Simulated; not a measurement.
# Ru4S8, a composed functional: a self-consistent calculation at fixed positions

Program: an electronic-structure code (development build), plane waves with its own PAW datasets. The cell is a known structure type with other elements put in, at an estimated volume. It was generated, and needn't be a real material.

## Input

Lengths are in Å, energies in eV and positions fractional. Keys for the starting density, mixing and convergence are left out.

```yaml
crystal:
  lattice:
    - [5.628524, 0.0, 0.0]
    - [0.0, 5.628524, 0.0]
    - [0.0, 0.0, 5.628524]
  atoms:
    - { symbol: Ru, position: [0.0, 0.0, 0.0] }
    - { symbol: Ru, position: [0.5, 0.0, 0.5] }
    - { symbol: Ru, position: [0.5, 0.5, 0.0] }
    - { symbol: Ru, position: [0.0, 0.5, 0.5] }
    - { symbol: S, position: [0.38, 0.38, 0.38] }
    - { symbol: S, position: [0.12, 0.62, 0.88] }
    - { symbol: S, position: [0.88, 0.12, 0.62] }
    - { symbol: S, position: [0.62, 0.88, 0.12] }
    - { symbol: S, position: [0.62, 0.62, 0.62] }
    - { symbol: S, position: [0.88, 0.38, 0.12] }
    - { symbol: S, position: [0.12, 0.88, 0.38] }
    - { symbol: S, position: [0.38, 0.12, 0.88] }
kpoints:
  mp_grid: { grid: [3, 3, 3], shift: [0.5, 0.5, 0.5] }
magnetization:
  spin_polarized: false
scf:
  occupations: { method: cold, width: 0.1284 }
  lower_state_search: "off"
hamiltonian:
  pseudopotentials: { kind: paw }
  xc: { exchange: slater, correlation: lyp }
basis:
  ecutwfc: 420
```

## Result

- Free energy: -29667.7557 eV per cell, -2472.3130 eV per atom (its zero depends on the PAW datasets)
- Energy extrapolated to zero smearing: -29667.7557 eV per cell
- Valence electrons: 112
- k-points at the start of the run: 4
- Spin: not polarised

Electrons near each atom are the smooth valence density's integral over a sphere (radii in Å: Ru 1.40, S 1.32). The spheres may overlap, only waves up to 11 Å⁻¹ are summed, and the values aren't ionic charges.

| Atom | Electrons |
|---|---|
| Ru 1 | 15.60 |
| Ru 2 | 15.60 |
| Ru 3 | 15.60 |
| Ru 4 | 15.60 |
| S 5 | 5.54 |
| S 6 | 5.54 |
| S 7 | 5.54 |
| S 8 | 5.54 |
| S 9 | 5.54 |
| S 10 | 5.54 |
| S 11 | 5.54 |
| S 12 | 5.54 |

Long-wave Fourier components of the smooth valence density, as its integral over the cell times exp(-iG·r), in electrons:

| h k l | d, Å | Re | Im |
|---|---|---|---|
| 1 1 1 | 3.250 | 32.4 | 0.00 |
| 1 1 -1 | 3.250 | 32.4 | 0.00 |
| 1 -1 1 | 3.250 | 32.4 | 0.00 |
| 1 -1 -1 | 3.250 | 32.4 | 0.00 |
| 0 0 2 | 2.814 | 37.4 | 0.00 |
| 0 2 0 | 2.814 | 37.4 | 0.00 |
| 2 0 0 | 2.814 | 37.4 | 0.00 |
| 0 2 1 | 2.517 | 9.50 | 0.00 |
| 0 2 -1 | 2.517 | -9.50 | 0.00 |
| 1 0 2 | 2.517 | 9.50 | 0.00 |
| 1 0 -2 | 2.517 | -9.50 | 0.00 |
| 2 1 0 | 2.517 | 9.50 | 0.00 |
| 2 -1 0 | 2.517 | -9.50 | 0.00 |
| 1 1 2 | 2.298 | -5.50 | 0.00 |

This state isn't known to be the ground state.
